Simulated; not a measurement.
# O8TaRb3, PBE: a self-consistent calculation at fixed positions

Program: an electronic-structure code (development build), plane waves with its own PAW datasets. The cell matches entry 1539332 of the Crystallography Open Database, at 1.024 times its volume per atom.

## Input

Lengths are in Å, energies in eV and positions fractional. Keys for the starting density, mixing and convergence are left out.

```yaml
crystal:
  lattice:
    - [-3.557573, 3.557573, 4.066518]
    - [3.557573, -3.557573, 4.066518]
    - [3.557573, 3.557573, -4.066518]
  atoms:
    - { symbol: O, position: [0.339, 0.339, 0.272] }
    - { symbol: O, position: [0.661, 0.933, 0.0] }
    - { symbol: O, position: [0.067, 0.067, 0.728] }
    - { symbol: O, position: [0.933, 0.661, 0.0] }
    - { symbol: Ta, position: [0.0, 0.0, 0.0] }
    - { symbol: Rb, position: [0.5, 0.5, 0.0] }
    - { symbol: O, position: [0.272, 0.272, 0.428] }
    - { symbol: O, position: [0.728, 0.156, 0.0] }
    - { symbol: O, position: [0.844, 0.844, 0.572] }
    - { symbol: O, position: [0.156, 0.728, 0.0] }
    - { symbol: Rb, position: [0.75, 0.25, 0.5] }
    - { symbol: Rb, position: [0.25, 0.75, 0.5] }
kpoints:
  mp_grid: { grid: [4, 4, 4], shift: [0.5, 0.5, 0.5] }
magnetization:
  spin_polarized: false
scf:
  occupations: { method: fermi_dirac }
  lower_state_search: "off"
hamiltonian:
  pseudopotentials: { kind: paw }
  xc: pbe
basis:
  ecutwfc: 420
```

## Result

- Free energy: -24269.3528 eV per cell, -2022.4461 eV per atom (its zero depends on the PAW datasets)
- Energy extrapolated to zero smearing: -24269.3528 eV per cell
- Valence electrons: 88
- k-points at the start of the run: 11
- Spin: not polarised

Electrons near each atom are the smooth valence density's integral over a sphere (radii in Å: O 0.95, Ta 1.40, Rb 1.40). The spheres may overlap, only waves up to 11 Å⁻¹ are summed, and the values aren't ionic charges.

| Atom | Electrons |
|---|---|
| O 1 | 5.75 |
| O 2 | 5.75 |
| O 3 | 5.75 |
| O 4 | 5.75 |
| Ta 5 | 11.17 |
| Rb 6 | 7.48 |
| O 7 | 5.72 |
| O 8 | 5.72 |
| O 9 | 5.72 |
| O 10 | 5.72 |
| Rb 11 | 7.50 |
| Rb 12 | 7.50 |

Long-wave Fourier components of the smooth valence density, as its integral over the cell times exp(-iG·r), in electrons:

| h k l | d, Å | Re | Im |
|---|---|---|---|
| 0 1 0 | 5.355 | 11.9 | 0.00 |
| 0 1 -1 | 5.355 | 11.9 | 0.00 |
| 1 0 0 | 5.355 | 11.9 | 0.00 |
| 1 0 -1 | 5.355 | 11.9 | 0.00 |
| 0 0 1 | 5.031 | 13.5 | 0.00 |
| 1 -1 0 | 5.031 | 13.5 | 0.00 |
| 1 1 -1 | 4.066 | 0.94 | 0.00 |
| 1 -1 1 | 3.558 | 2.80 | 0.00 |
| 1 -1 -1 | 3.558 | 2.80 | 0.00 |
| 0 2 -1 | 3.163 | 14.2 | -17.0 |
| 1 1 0 | 3.163 | 14.2 | 17.0 |
| 1 1 -2 | 3.163 | 14.2 | 17.0 |
| 2 0 -1 | 3.163 | 14.2 | -17.0 |
| 0 1 1 | 2.963 | -1.44 | 14.9 |

This state isn't known to be the ground state.
